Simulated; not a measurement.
# BaIn2CoO5, PBE +U: a self-consistent calculation at fixed positions

Program: an electronic-structure code (development build), plane waves with its own PAW datasets. The cell is a known structure type with other elements put in, then strained and with its atoms displaced. It was generated, and needn't be a real material.

## Input

Lengths are in Å, energies in eV and positions fractional. Keys for the starting density, mixing and convergence are left out.

```yaml
crystal:
  lattice:
    - [0.045239, 5.616685, -0.007985]
    - [3.57069, 0.029031, -0.026566]
    - [1.849002, 2.830773, -5.480757]
  atoms:
    - { symbol: Ba, position: [0.007043, 0.949744, 0.009229] }
    - { symbol: In, position: [0.703761, 0.230832, 0.604025] }
    - { symbol: In, position: [0.30367, 0.818019, 0.387269] }
    - { symbol: Co, position: [0.511642, 0.490482, 0.984518], spin: 3.0 }
    - { symbol: O, position: [0.459932, 0.991124, 0.997886] }
    - { symbol: O, position: [0.065396, 0.398412, 0.285053] }
    - { symbol: O, position: [0.604281, 0.423751, 0.278198] }
    - { symbol: O, position: [0.88925, 0.671385, 0.701003] }
    - { symbol: O, position: [0.364896, 0.630163, 0.686748] }
kpoints:
  mp_grid: { grid: [4, 5, 4], shift: [0.0, 0.5, 0.0] }
magnetization:
  spin_polarized: true
scf:
  occupations: { method: fermi_dirac, width: 0.0144 }
hamiltonian:
  pseudopotentials: { kind: paw }
  xc: pbe
  hubbard:
    sites: [{ species: Co, l: d, u_eff: 4.14 }]
    projectors: all-electron-ortho-atomic
basis:
  ecutwfc: 420
```

## Result

- Free energy: -25106.5655 eV per cell, -2789.6184 eV per atom (its zero depends on the PAW datasets)
- Energy extrapolated to zero smearing: -25106.5655 eV per cell
- Valence electrons: 83
- k-points at the start of the run: 42
- Spin: collinear
- Total spin moment of the cell: about 3.0 μB

Electrons near each atom are the smooth valence density's integral over a sphere (radii in Å: Ba 1.40, In 1.40, Co 1.39, O 0.95). The spheres may overlap, only waves up to 11 Å⁻¹ are summed, and the values aren't ionic charges. The spin moments are the program's own, from other spheres that don't overlap.

| Atom | Electrons | Spin moment, μB |
|---|---|---|
| Ba 1 | 7.56 | 0.00 |
| In 2 | 11.59 | 0.00 |
| In 3 | 11.64 | 0.01 |
| Co 4 | 17.45 | 2.31 |
| O 5 | 5.91 | 0.09 |
| O 6 | 5.69 | 0.05 |
| O 7 | 5.67 | 0.06 |
| O 8 | 5.68 | 0.06 |
| O 9 | 5.67 | 0.05 |

Eigenvalues of the Hubbard occupation matrices (spin up; spin down):

- Co 4 3d: 0.97 0.99 0.99 0.99 1.00; 0.09 0.12 0.20 0.98 0.98

Long-wave Fourier components of the smooth valence density, as its integral over the cell times exp(-iG·r), in electrons:

| h k l | d, Å | Re | Im |
|---|---|---|---|
| 0 0 1 | 5.463 | 5.12 | 0.21 |
| 1 0 1 | 5.000 | -19.6 | -2.04 |
| 1 0 0 | 4.989 | -18.7 | 0.11 |
| 0 1 1 | 3.409 | -6.36 | -0.32 |
| 0 1 0 | 3.379 | -13.7 | 2.79 |
| 1 0 2 | 3.059 | -2.10 | -3.18 |
| 1 0 -1 | 3.052 | -1.91 | 0.78 |
| 1 1 1 | 3.035 | -7.18 | 2.49 |
| 1 -1 0 | 2.991 | -3.59 | -5.81 |
| 2 0 1 | 2.808 | 16.9 | -4.46 |
| 0 0 2 | 2.732 | 7.30 | 0.06 |
| 1 1 2 | 2.669 | 21.6 | -0.87 |
| 1 1 0 | 2.637 | 21.6 | -2.67 |
| 1 -1 -1 | 2.636 | 20.0 | -4.36 |

This state isn't known to be the ground state.
